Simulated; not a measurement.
# N2Nb2Cr2, r2SCAN: a self-consistent calculation at fixed positions

Program: an electronic-structure code (development build), plane waves with its own PAW datasets. The cell is strained, with displaced atoms. It was generated, and needn't be a real material.

## Input

Lengths are in Å, energies in eV and positions fractional. Keys for the starting density, mixing and convergence are left out.

```yaml
crystal:
  lattice:
    - [2.996837, 4.4e-05, -5.4e-05]
    - [4.4e-05, 2.996888, 1.2e-05]
    - [-0.000131, 2.9e-05, 7.293361]
  atoms:
    - { symbol: "N", position: [0.01064, 0.49914, 0.344913] }
    - { symbol: "N", position: [0.52652, 0.961181, 0.657785] }
    - { symbol: Nb, position: [0.935714, 0.506021, 0.676569] }
    - { symbol: Nb, position: [0.549638, 0.042363, 0.323451] }
    - { symbol: Cr, position: [0.962004, 0.473117, 0.101971] }
    - { symbol: Cr, position: [0.498167, 0.995157, 0.931813] }
kpoints:
  mp_grid: { grid: [6, 6, 3], shift: [0.5, 0.5, 0.5] }
magnetization:
  spin_polarized: false
scf:
  occupations: { method: fermi_dirac }
  lower_state_search: "off"
hamiltonian:
  pseudopotentials: { kind: paw }
  xc: r2scan
basis:
  ecutwfc: 500
```

## Result

- Free energy: -16665.2242 eV per cell, -2777.5374 eV per atom (its zero depends on the PAW datasets)
- Energy extrapolated to zero smearing: -16665.1843 eV per cell
- Valence electrons: 64
- k-points at the start of the run: 54
- Spin: not polarised

Electrons near each atom are the smooth valence density's integral over a sphere (radii in Å: N 1.02, Nb 1.40, Cr 1.40). The spheres may overlap, only waves up to 11 Å⁻¹ are summed, and the values aren't ionic charges.

| Atom | Electrons |
|---|---|
| N 1 | 5.35 |
| N 2 | 5.30 |
| Nb 3 | 12.05 |
| Nb 4 | 12.06 |
| Cr 5 | 14.55 |
| Cr 6 | 13.99 |

Long-wave Fourier components of the smooth valence density, as the integral over the cell of the density times exp(-iG·r), in electrons:

| h k l | d, Å | Re | Im |
|---|---|---|---|
| 0 0 1 | 7.293 | 6.90 | -2.34 |
| 0 0 2 | 3.647 | -2.94 | -2.10 |
| 0 1 0 | 2.997 | -0.20 | -2.05 |
| 1 0 0 | 2.997 | -0.46 | 7.33 |
| 0 1 1 | 2.772 | -2.16 | 2.44 |
| 1 0 -1 | 2.772 | -1.32 | 3.23 |
| 0 1 -1 | 2.772 | 4.63 | -4.00 |
| 1 0 1 | 2.772 | -0.93 | -4.18 |
| 0 0 3 | 2.431 | 15.1 | 0.02 |
| 1 0 -2 | 2.315 | -5.46 | 13.4 |
| 0 1 2 | 2.315 | 3.28 | 15.8 |
| 0 1 -2 | 2.315 | 2.53 | -15.4 |
| 1 0 2 | 2.315 | 0.01 | -16.8 |
| 1 1 0 | 2.119 | -25.3 | -2.31 |

This state isn't known to be the ground state. Spin polarisation was switched off, and a magnetic state may lie much lower.
